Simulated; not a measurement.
# AuTmSn, PBE: a self-consistent calculation at fixed positions

Program: an electronic-structure code (development build), plane waves with its own PAW datasets. The cell is strained, with displaced atoms. It was generated, and needn't be a real material.

## Input

Lengths are in Å, energies in eV and positions fractional. Keys for the starting density, mixing and convergence are left out.

```yaml
crystal:
  lattice:
    - [0.028415, 3.364446, 3.331946]
    - [3.378761, 0.037024, 3.323337]
    - [3.390387, 3.367464, 0.025398]
  atoms:
    - { symbol: Au, position: [0.139414, 0.223394, 0.312609] }
    - { symbol: Tm, position: [0.496473, 0.480277, 0.558285] }
    - { symbol: Sn, position: [0.959315, 0.040139, 0.001798] }
kpoints:
  mp_grid: { grid: [5, 5, 5], shift: [0.5, 0.5, 0.5] }
magnetization:
  spin_polarized: false
scf:
  occupations: { method: fermi_dirac }
  lower_state_search: "off"
hamiltonian:
  pseudopotentials: { kind: paw }
  xc: pbe
basis:
  ecutwfc: 420
```

## Result

- Free energy: -32086.1888 eV per cell, -10695.3963 eV per atom (its zero depends on the PAW datasets)
- Energy extrapolated to zero smearing: -32085.9827 eV per cell
- Valence electrons: 56
- k-points at the start of the run: 63
- Spin: not polarised

Electrons near each atom are the smooth valence density's integral over a sphere (radii in Å: Au 1.40, Tm 1.40, Sn 1.40). The spheres may overlap, only waves up to 11 Å⁻¹ are summed, and the values aren't ionic charges.

| Atom | Electrons |
|---|---|
| Au 1 | 18.08 |
| Tm 2 | 21.03 |
| Sn 3 | 12.35 |

Long-wave Fourier components of the smooth valence density, as its integral over the cell times exp(-iG·r), in electrons:

| h k l | d, Å | Re | Im |
|---|---|---|---|
| 1 1 1 | 3.896 | -14.0 | 16.5 |
| 0 0 1 | 3.857 | -12.2 | -6.69 |
| 1 0 0 | 3.853 | 0.71 | -8.65 |
| 0 1 0 | 3.839 | -5.85 | -18.5 |
| 0 1 1 | 3.370 | 12.4 | -3.47 |
| 1 0 1 | 3.347 | 12.1 | -7.29 |
| 1 1 0 | 3.315 | 17.1 | -7.18 |
| 1 1 2 | 2.389 | 26.9 | -6.97 |
| 1 2 1 | 2.369 | 26.9 | 2.41 |
| 2 1 1 | 2.367 | 22.9 | 7.19 |
| 1 -1 0 | 2.361 | 26.7 | 6.28 |
| 1 0 -1 | 2.357 | 22.7 | 14.7 |
| 0 1 -1 | 2.343 | 25.5 | 9.52 |
| 1 2 2 | 2.039 | -3.79 | -3.06 |

This state isn't known to be the ground state.
